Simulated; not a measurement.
# PtAl2, PBEsol: a self-consistent calculation at fixed positions

Program: an electronic-structure code (development build), plane waves with its own PAW datasets. The cell matches entry 9009032 of the Crystallography Open Database, at 0.992 times its volume per atom.

## Input

Lengths are in Å, energies in eV and positions fractional. Keys for the starting density, mixing and convergence are left out.

```yaml
crystal:
  lattice:
    - [0.0, 2.946834, 2.946834]
    - [2.946834, 0.0, 2.946834]
    - [2.946834, 2.946834, 0.0]
  atoms:
    - { symbol: Pt, position: [0.0, 0.0, 0.0] }
    - { symbol: Al, position: [0.25, 0.25, 0.25] }
    - { symbol: Al, position: [0.75, 0.75, 0.75] }
kpoints:
  mp_grid: { grid: [5, 5, 5], shift: [0.0, 0.0, 0.0] }
magnetization:
  spin_polarized: false
scf:
  occupations: { method: methfessel_paxton, width: 0.131 }
  lower_state_search: "off"
hamiltonian:
  pseudopotentials: { kind: paw }
  xc: pbesol
basis:
  ecutwfc: 420
```

## Result

- Free energy: -13435.4423 eV per cell, -4478.4808 eV per atom (its zero depends on the PAW datasets)
- Energy extrapolated to zero smearing: -13435.4397 eV per cell
- Valence electrons: 24
- k-points at the start of the run: 10
- Spin: not polarised

Electrons near each atom are the smooth valence density's integral over a sphere (radii in Å: Pt 1.40, Al 1.40). The spheres may overlap, only waves up to 11 Å⁻¹ are summed, and the values aren't ionic charges.

| Atom | Electrons |
|---|---|
| Pt 1 | 17.36 |
| Al 2 | 2.32 |
| Al 3 | 2.32 |

Long-wave Fourier components of the smooth valence density, as its integral over the cell times exp(-iG·r), in electrons:

| h k l | d, Å | Re | Im |
|---|---|---|---|
| 0 0 1 | 3.403 | 12.1 | 0.00 |
| 0 1 0 | 3.403 | 12.1 | 0.00 |
| 1 0 0 | 3.403 | 12.1 | 0.00 |
| 1 1 1 | 3.403 | 12.1 | 0.00 |
| 0 1 1 | 2.947 | 9.80 | 0.00 |
| 1 0 1 | 2.947 | 9.80 | 0.00 |
| 1 1 0 | 2.947 | 9.80 | 0.00 |
| 1 2 1 | 2.084 | 6.55 | 0.00 |
| 2 1 1 | 2.084 | 6.55 | 0.00 |
| 0 1 -1 | 2.084 | 6.55 | 0.00 |
| 1 0 -1 | 2.084 | 6.55 | 0.00 |
| 1 1 2 | 2.084 | 6.55 | 0.00 |
| 1 -1 0 | 2.084 | 6.55 | 0.00 |
| 0 1 2 | 1.777 | 4.94 | 0.00 |

This state isn't known to be the ground state.
